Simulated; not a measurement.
# Pd2ScIn, PBE: a self-consistent calculation at fixed positions

Program: an electronic-structure code (development build), plane waves with its own PAW datasets. The cell is a known structure type with other elements put in, at an estimated volume. It was generated, and needn't be a real material.

## Input

Lengths are in Å, energies in eV and positions fractional. Keys for the starting density, mixing and convergence are left out.

```yaml
crystal:
  lattice:
    - [0.0, 3.338695, 3.338695]
    - [3.338695, 0.0, 3.338695]
    - [3.338695, 3.338695, 0.0]
  atoms:
    - { symbol: Pd, position: [0.25, 0.25, 0.25] }
    - { symbol: Pd, position: [0.75, 0.75, 0.75] }
    - { symbol: Sc, position: [0.5, 0.5, 0.5] }
    - { symbol: In, position: [0.0, 0.0, 0.0] }
kpoints:
  mp_grid: { grid: [5, 5, 5], shift: [0.0, 0.0, 0.0] }
magnetization:
  spin_polarized: false
scf:
  occupations: { method: methfessel_paxton, width: 0.0354 }
  lower_state_search: "off"
hamiltonian:
  pseudopotentials: { kind: paw }
  xc: pbe
basis:
  ecutwfc: 420
```

## Result

- Free energy: -21682.5932 eV per cell, -5420.6483 eV per atom (its zero depends on the PAW datasets)
- Energy extrapolated to zero smearing: -21682.5934 eV per cell
- Valence electrons: 60
- k-points at the start of the run: 10
- Spin: not polarised

Electrons near each atom are the smooth valence density's integral over a sphere (radii in Å: Pd 1.40, Sc 1.40, In 1.40). The spheres may overlap, only waves up to 11 Å⁻¹ are summed, and the values aren't ionic charges.

| Atom | Electrons |
|---|---|
| Pd 1 | 17.26 |
| Pd 2 | 17.26 |
| Sc 3 | 9.47 |
| In 4 | 11.52 |

Long-wave Fourier components of the smooth valence density, as its integral over the cell times exp(-iG·r), in electrons:

| h k l | d, Å | Re | Im |
|---|---|---|---|
| 0 0 1 | 3.855 | 1.57 | 0.00 |
| 0 1 0 | 3.855 | 1.57 | 0.00 |
| 1 0 0 | 3.855 | 1.57 | 0.00 |
| 1 1 1 | 3.855 | 1.57 | 0.00 |
| 0 1 1 | 3.339 | -10.2 | 0.00 |
| 1 0 1 | 3.339 | -10.2 | 0.00 |
| 1 1 0 | 3.339 | -10.2 | 0.00 |
| 0 1 -1 | 2.361 | 29.2 | 0.00 |
| 1 0 -1 | 2.361 | 29.2 | 0.00 |
| 1 1 2 | 2.361 | 29.2 | 0.00 |
| 1 2 1 | 2.361 | 29.2 | 0.00 |
| 1 -1 0 | 2.361 | 29.2 | 0.00 |
| 2 1 1 | 2.361 | 29.2 | 0.00 |
| 0 1 2 | 2.013 | 0.69 | 0.00 |

This state isn't known to be the ground state.
